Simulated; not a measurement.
# KSn2, a composed functional: a self-consistent calculation at fixed positions

Program: an electronic-structure code (development build), plane waves with its own PAW datasets. The cell is a known structure type with other elements put in, then strained and with its atoms displaced. It was generated, and needn't be a real material.

## Input

Lengths are in Å, energies in eV and positions fractional. Keys for the starting density, mixing and convergence are left out.

```yaml
crystal:
  lattice:
    - [2.025844, 3.498007, -0.042565]
    - [-1.933607, 3.444754, 0.059775]
    - [-0.191985, -2.298596, 6.133629]
  atoms:
    - { symbol: K, position: [0.000481, 0.995971, 0.000996] }
    - { symbol: Sn, position: [0.266717, 0.217489, 0.750873] }
    - { symbol: Sn, position: [0.759818, 0.750163, 0.257056] }
kpoints:
  mp_grid: { grid: [5, 5, 3], shift: [0.0, 0.0, 0.5] }
magnetization:
  spin_polarized: false
scf:
  occupations: { method: fermi_dirac }
  lower_state_search: "off"
hamiltonian:
  pseudopotentials: { kind: paw }
  xc: { exchange: { b88: 0.65, pbe: 0.35 }, correlation: pbe }
basis:
  ecutwfc: 420
```

## Result

- Free energy: -13610.8298 eV per cell, -4536.9433 eV per atom (its zero depends on the PAW datasets)
- Energy extrapolated to zero smearing: -13610.7886 eV per cell
- Valence electrons: 37
- k-points at the start of the run: 38
- Spin: not polarised

Electrons near each atom are the smooth valence density's integral over a sphere (radii in Å: K 1.40, Sn 1.40). The spheres may overlap, only waves up to 11 Å⁻¹ are summed, and the values aren't ionic charges.

| Atom | Electrons |
|---|---|
| K 1 | 8.31 |
| Sn 2 | 12.16 |
| Sn 3 | 12.15 |

Long-wave Fourier components of the smooth valence density, as its integral over the cell times exp(-iG·r), in electrons:

| h k l | d, Å | Re | Im |
|---|---|---|---|
| 0 0 1 | 6.133 | 7.08 | -0.04 |
| 1 1 -1 | 3.406 | 4.38 | 0.11 |
| 1 0 0 | 3.389 | 5.06 | 0.02 |
| 0 1 0 | 3.369 | 7.27 | 0.32 |
| 1 0 -1 | 3.299 | -12.0 | 1.04 |
| 1 1 0 | 3.254 | -11.9 | -0.20 |
| 0 1 -1 | 3.138 | -11.4 | -1.94 |
| 0 0 2 | 3.067 | -11.3 | 0.76 |
| 0 1 1 | 2.797 | 19.7 | 1.25 |
| 1 1 -2 | 2.762 | 19.6 | 1.18 |
| 1 0 1 | 2.718 | 19.2 | -1.65 |
| 1 0 -2 | 2.583 | 5.05 | 0.01 |
| 1 1 1 | 2.532 | 5.49 | 0.06 |
| 0 1 -2 | 2.438 | 3.11 | 0.02 |

This state isn't known to be the ground state.
